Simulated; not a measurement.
# Ni4Pt8Al4Mn4Ir4, r2SCAN: a self-consistent calculation at fixed positions

Program: an electronic-structure code (development build), plane waves with its own PAW datasets. The cell is a stack of two films. It was generated, and needn't be a real material.

## Input

Lengths are in Å, energies in eV and positions fractional. Keys for the starting density, mixing and convergence are left out.

```yaml
crystal:
  lattice:
    - [3.771623, 0.013305, -0.00038]
    - [0.013681, 3.906856, 0.000481]
    - [-0.00236, 0.002903, 23.478617]
  atoms:
    - { symbol: Ni, position: [0.585946, 0.726879, 0.127134] }
    - { symbol: Ni, position: [0.55241, 0.721207, 0.292981] }
    - { symbol: Ni, position: [0.550676, 0.718252, 0.459873] }
    - { symbol: Ni, position: [0.569824, 0.733482, 0.628718] }
    - { symbol: Pt, position: [0.077479, 0.730937, 0.043221] }
    - { symbol: Pt, position: [0.062876, 0.733547, 0.206598] }
    - { symbol: Pt, position: [0.090689, 0.71293, 0.375103] }
    - { symbol: Pt, position: [0.07698, 0.726405, 0.544384] }
    - { symbol: Pt, position: [0.59643, 0.22114, 0.042324] }
    - { symbol: Pt, position: [0.562184, 0.219897, 0.206498] }
    - { symbol: Pt, position: [0.571745, 0.224648, 0.374499] }
    - { symbol: Pt, position: [0.569251, 0.210476, 0.545372] }
    - { symbol: Al, position: [0.069425, 0.237121, 0.125627] }
    - { symbol: Al, position: [0.101159, 0.203029, 0.292906] }
    - { symbol: Al, position: [0.072883, 0.216048, 0.459368] }
    - { symbol: Al, position: [0.085335, 0.203557, 0.628171] }
    - { symbol: Mn, position: [0.900087, 0.969493, 0.716464] }
    - { symbol: Mn, position: [0.911466, 0.963644, 0.882527] }
    - { symbol: Mn, position: [0.897138, 0.453737, 0.798628] }
    - { symbol: Mn, position: [0.900771, 0.460931, 0.959404] }
    - { symbol: Ir, position: [0.410114, 0.968827, 0.799046] }
    - { symbol: Ir, position: [0.392428, 0.96703, 0.960311] }
    - { symbol: Ir, position: [0.405141, 0.454387, 0.718916] }
    - { symbol: Ir, position: [0.411642, 0.446914, 0.879802] }
kpoints:
  mp_grid: { grid: [5, 5, 1], shift: [0.0, 0.5, 0.0] }
magnetization:
  spin_polarized: false
scf:
  occupations: { method: gaussian, width: 0.0132 }
  lower_state_search: "off"
hamiltonian:
  pseudopotentials: { kind: paw }
  xc: r2scan
basis:
  ecutwfc: 500
```

## Result

- Free energy: -189251.0381 eV per cell, -7885.4599 eV per atom (its zero depends on the PAW datasets)
- Energy extrapolated to zero smearing: -189251.0361 eV per cell
- Valence electrons: 356
- k-points at the start of the run: 13
- Spin: not polarised

Electrons near each atom are the smooth valence density's integral over a sphere (radii in Å: Ni 1.38, Pt 1.40, Al 1.40, Mn 1.40, Ir 1.40). The spheres may overlap, only waves up to 11 Å⁻¹ are summed, and the values aren't ionic charges.

| Atom | Electrons |
|---|---|
| Ni 1 | 17.73 |
| Ni 2 | 17.65 |
| Ni 3 | 17.61 |
| Ni 4 | 17.68 |
| Pt 5 | 17.32 |
| Pt 6 | 17.14 |
| Pt 7 | 17.15 |
| Pt 8 | 17.12 |
| Pt 9 | 17.38 |
| Pt 10 | 17.13 |
| Pt 11 | 17.12 |
| Pt 12 | 17.10 |
| Al 13 | 2.29 |
| Al 14 | 2.21 |
| Al 15 | 2.15 |
| Al 16 | 2.27 |
| Mn 17 | 14.58 |
| Mn 18 | 14.69 |
| Mn 19 | 14.65 |
| Mn 20 | 14.92 |
| Ir 21 | 16.04 |
| Ir 22 | 16.34 |
| Ir 23 | 16.00 |
| Ir 24 | 16.09 |

Long-wave Fourier components of the smooth valence density, as its integral over the cell times exp(-iG·r), in electrons:

| h k l | d, Å | Re | Im |
|---|---|---|---|
| 0 0 1 | 23.479 | 16.2 | 6.53 |
| 0 0 2 | 11.739 | 4.04 | 11.4 |
| 0 0 3 | 7.826 | -2.89 | 1.08 |
| 0 0 4 | 5.870 | 9.00 | -4.16 |
| 0 0 5 | 4.696 | 17.8 | 19.3 |
| 0 0 6 | 3.913 | -3.11 | -39.7 |
| 0 1 0 | 3.907 | -5.23 | 51.9 |
| 0 1 1 | 3.854 | 23.7 | -14.6 |
| 0 1 -1 | 3.854 | -16.1 | -22.2 |
| 1 0 0 | 3.772 | -52.7 | 21.0 |
| 1 0 -1 | 3.724 | 13.2 | -16.5 |
| 1 0 1 | 3.724 | 23.2 | 12.6 |
| 0 1 2 | 3.707 | 17.0 | -0.62 |
| 0 1 -2 | 3.707 | -15.1 | 2.76 |

This state isn't known to be the ground state.
